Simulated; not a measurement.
# O4Cu2Ag2, PBE +U: a self-consistent calculation at fixed positions

Program: an electronic-structure code (development build), plane waves with its own PAW datasets. The cell matches entry 1509290 of the Crystallography Open Database, at 1.046 times its volume per atom.

## Input

Lengths are in Å, energies in eV and positions fractional. Keys for the starting density, mixing and convergence are left out.

```yaml
crystal:
  lattice:
    - [5.95389297, 0.0, 0.0]
    - [0.0, 2.84839226, 0.0]
    - [-1.91698565, 0.0, 5.86293565]
  atoms:
    - { symbol: O, position: [0.2969, 0.504, 0.3561] }
    - { symbol: O, position: [0.7031, 0.004, 0.1439] }
    - { symbol: O, position: [0.7031, 0.496, 0.6439] }
    - { symbol: O, position: [0.2969, 0.996, 0.8561] }
    - { symbol: Cu, position: [0.5, 0.0, 0.5] }
    - { symbol: Cu, position: [0.5, 0.5, 0.0] }
    - { symbol: Ag, position: [0.0, 0.0, 0.0] }
    - { symbol: Ag, position: [0.0, 0.5, 0.5] }
kpoints:
  mp_grid: { grid: [3, 6, 3], shift: [0.5, 0.0, 0.0] }
magnetization:
  spin_polarized: true
scf:
  occupations: { method: fermi_dirac, width: 0.0221 }
hamiltonian:
  pseudopotentials: { kind: paw }
  xc: pbe
  hubbard:
    projectors: all-electron-ortho-atomic
    sites: [{ species: Cu, l: d, u_eff: 1.97 }]
basis:
  ecutwfc: 420
```

## Result

- Free energy: -30692.9275 eV per cell, -3836.6159 eV per atom (its zero depends on the PAW datasets)
- Energy extrapolated to zero smearing: -30692.9258 eV per cell
- Valence electrons: 100
- k-points at the start of the run: 20
- Spin: collinear, with every site's spin moment under 0.01 μB

Electrons near each atom are the smooth valence density's integral over a sphere (radii in Å: O 0.95, Cu 1.40, Ag 1.40). The spheres may overlap, only waves up to 11 Å⁻¹ are summed, and the values aren't ionic charges.

| Atom | Electrons |
|---|---|
| O 1 | 5.56 |
| O 2 | 5.56 |
| O 3 | 5.56 |
| O 4 | 5.56 |
| Cu 5 | 19.29 |
| Cu 6 | 19.29 |
| Ag 7 | 17.92 |
| Ag 8 | 17.92 |

Long-wave Fourier components of the smooth valence density, as its integral over the cell times exp(-iG·r), in electrons:

| h k l | d, Å | Re | Im |
|---|---|---|---|
| 1 0 0 | 5.659 | -7.72 | 0.00 |
| 1 0 -2 | 3.013 | -18.6 | 0.00 |
| 0 0 2 | 2.932 | 49.2 | 0.00 |
| 2 0 0 | 2.829 | 38.1 | 0.00 |
| 0 1 1 | 2.562 | 5.11 | 0.00 |
| 0 1 -1 | 2.562 | 5.11 | 0.00 |
| 1 1 0 | 2.544 | 0.38 | 0.00 |
| 1 -1 0 | 2.544 | -0.38 | 0.00 |
| 1 1 -1 | 2.463 | 33.4 | 0.00 |
| 1 -1 -1 | 2.463 | 33.4 | 0.00 |
| 2 0 -2 | 2.452 | 58.4 | 0.00 |
| 1 0 2 | 2.325 | 9.13 | 0.00 |
| 1 1 1 | 2.223 | 51.6 | 0.00 |
| 1 -1 1 | 2.223 | 51.6 | 0.00 |

This state isn't known to be the ground state.
